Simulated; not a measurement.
# SnGa4O8, r2SCAN: a self-consistent calculation at fixed positions

Program: an electronic-structure code (development build), plane waves with its own PAW datasets. The cell is a known structure type with other elements put in, at an estimated volume. It was generated, and needn't be a real material.

## Input

Lengths are in Å, energies in eV and positions fractional. Keys for the starting density, mixing and convergence are left out.

```yaml
crystal:
  lattice:
    - [0.0, 3.053323, 0.0]
    - [6.182343, -1.526661, 0.0]
    - [-0.687663, 1.526661, -7.829756]
  atoms:
    - { symbol: Sn, position: [0.0, 0.0, 0.0] }
    - { symbol: Ga, position: [0.7576, 0.1556, 0.6404] }
    - { symbol: Ga, position: [0.2424, 0.8444, 0.3596] }
    - { symbol: Ga, position: [0.4621, 0.6433, 0.7191] }
    - { symbol: Ga, position: [0.5379, 0.3567, 0.2809] }
    - { symbol: O, position: [0.1627, 0.1071, 0.7817] }
    - { symbol: O, position: [0.8373, 0.8929, 0.2183] }
    - { symbol: O, position: [0.6446, 0.8274, 0.5382] }
    - { symbol: O, position: [0.3554, 0.1726, 0.4618] }
    - { symbol: O, position: [0.4403, 0.8068, 0.9262] }
    - { symbol: O, position: [0.5597, 0.1932, 0.0738] }
    - { symbol: O, position: [0.8912, 0.476, 0.6936] }
    - { symbol: O, position: [0.1088, 0.524, 0.3064] }
kpoints:
  mp_grid: { grid: [6, 3, 3], shift: [0.0, 0.5, 0.0] }
magnetization:
  spin_polarized: false
scf:
  occupations: { method: fermi_dirac }
  lower_state_search: "off"
hamiltonian:
  pseudopotentials: { kind: paw }
  xc: r2scan
basis:
  ecutwfc: 500
```

## Result

- Free energy: -25753.1501 eV per cell, -1981.0115 eV per atom (its zero depends on the PAW datasets)
- Energy extrapolated to zero smearing: -25753.1501 eV per cell
- Valence electrons: 114
- k-points at the start of the run: 28
- Spin: not polarised

Electrons near each atom are the smooth valence density's integral over a sphere (radii in Å: Sn 1.40, Ga 1.40, O 0.95). The spheres may overlap, only waves up to 11 Å⁻¹ are summed, and the values aren't ionic charges.

| Atom | Electrons |
|---|---|
| Sn 1 | 13.46 |
| Ga 2 | 12.67 |
| Ga 3 | 12.67 |
| Ga 4 | 13.21 |
| Ga 5 | 13.21 |
| O 6 | 5.89 |
| O 7 | 5.89 |
| O 8 | 5.78 |
| O 9 | 5.78 |
| O 10 | 5.89 |
| O 11 | 5.89 |
| O 12 | 5.81 |
| O 13 | 5.81 |

Long-wave Fourier components of the smooth valence density, as its integral over the cell times exp(-iG·r), in electrons:

| h k l | d, Å | Re | Im |
|---|---|---|---|
| 0 0 1 | 7.830 | -9.99 | 0.00 |
| 0 1 0 | 6.159 | 17.3 | 0.00 |
| 0 1 -1 | 5.061 | 11.1 | 0.00 |
| 0 1 1 | 4.647 | 8.01 | 0.00 |
| 0 0 2 | 3.915 | -14.8 | 0.00 |
| 0 1 -2 | 3.443 | 35.9 | 0.00 |
| 0 1 2 | 3.180 | 11.8 | 0.00 |
| 0 2 0 | 3.079 | -3.93 | 0.00 |
| 0 2 -1 | 2.955 | -22.2 | 0.00 |
| 1 -1 1 | 2.923 | -10.7 | 0.00 |
| 1 0 0 | 2.923 | -10.7 | 0.00 |
| 1 0 1 | 2.901 | -0.56 | 0.00 |
| 1 -1 0 | 2.901 | -0.56 | 0.00 |
| 0 2 1 | 2.784 | 39.2 | 0.00 |

This state isn't known to be the ground state.
